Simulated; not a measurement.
# Cd, PBE: a self-consistent calculation at fixed positions

Program: an electronic-structure code (development build), plane waves with its own PAW datasets. The system is an isolated atom, molecule or cluster in a periodic box.

## Input

Lengths are in Å, energies in eV and positions fractional. Keys for the starting density, mixing and convergence are left out.

```yaml
crystal:
  lattice:
    - [6.817151, 0.0, 0.0]
    - [0.0, 5.955376, 0.0]
    - [0.0, 0.0, 9.00855]
  atoms:
    - { symbol: Cd, position: [0.647636, 0.305108, 0.991968] }
kpoints:
  mp_grid: { grid: [1, 1, 1], shift: [0.0, 0.0, 0.0] }
magnetization:
  spin_polarized: false
scf:
  occupations: { method: fermi_dirac }
  lower_state_search: "off"
hamiltonian:
  pseudopotentials: { kind: paw }
  xc: pbe
basis:
  ecutwfc: 420
```

## Result

- Free energy: -8253.9130 eV per cell, -8253.9130 eV per atom (its zero depends on the PAW datasets)
- Energy extrapolated to zero smearing: -8253.9130 eV per cell
- Valence electrons: 20
- k-points at the start of the run: 1
- Spin: not polarised

Electrons near each atom are the smooth valence density's integral over a sphere (radii in Å: Cd 1.40). The spheres may overlap, only waves up to 11 Å⁻¹ are summed, and the values aren't ionic charges.

| Atom | Electrons |
|---|---|
| Cd 1 | 18.57 |

Long-wave Fourier components of the smooth valence density, as its integral over the cell times exp(-iG·r), in electrons:

| h k l | d, Å | Re | Im |
|---|---|---|---|
| 0 0 1 | 9.009 | 18.9 | 0.96 |
| 1 0 0 | 6.817 | -11.0 | 14.6 |
| 0 1 0 | 5.955 | -6.03 | -16.7 |
| 1 0 1 | 5.436 | -11.1 | 13.4 |
| 1 0 -1 | 5.436 | -9.73 | 14.5 |
| 0 1 1 | 4.968 | -4.95 | -16.2 |
| 0 1 -1 | 4.968 | -6.56 | -15.7 |
| 0 0 2 | 4.504 | 16.4 | 1.66 |
| 1 1 0 | 4.485 | 15.7 | 4.80 |
| 1 -1 0 | 4.485 | -9.02 | -13.7 |
| 1 1 1 | 4.015 | 14.8 | 5.36 |
| 1 1 -1 | 4.015 | 15.3 | 3.84 |
| 1 -1 1 | 4.015 | -7.97 | -13.6 |
| 1 -1 -1 | 4.015 | -9.30 | -12.7 |

This state isn't known to be the ground state.
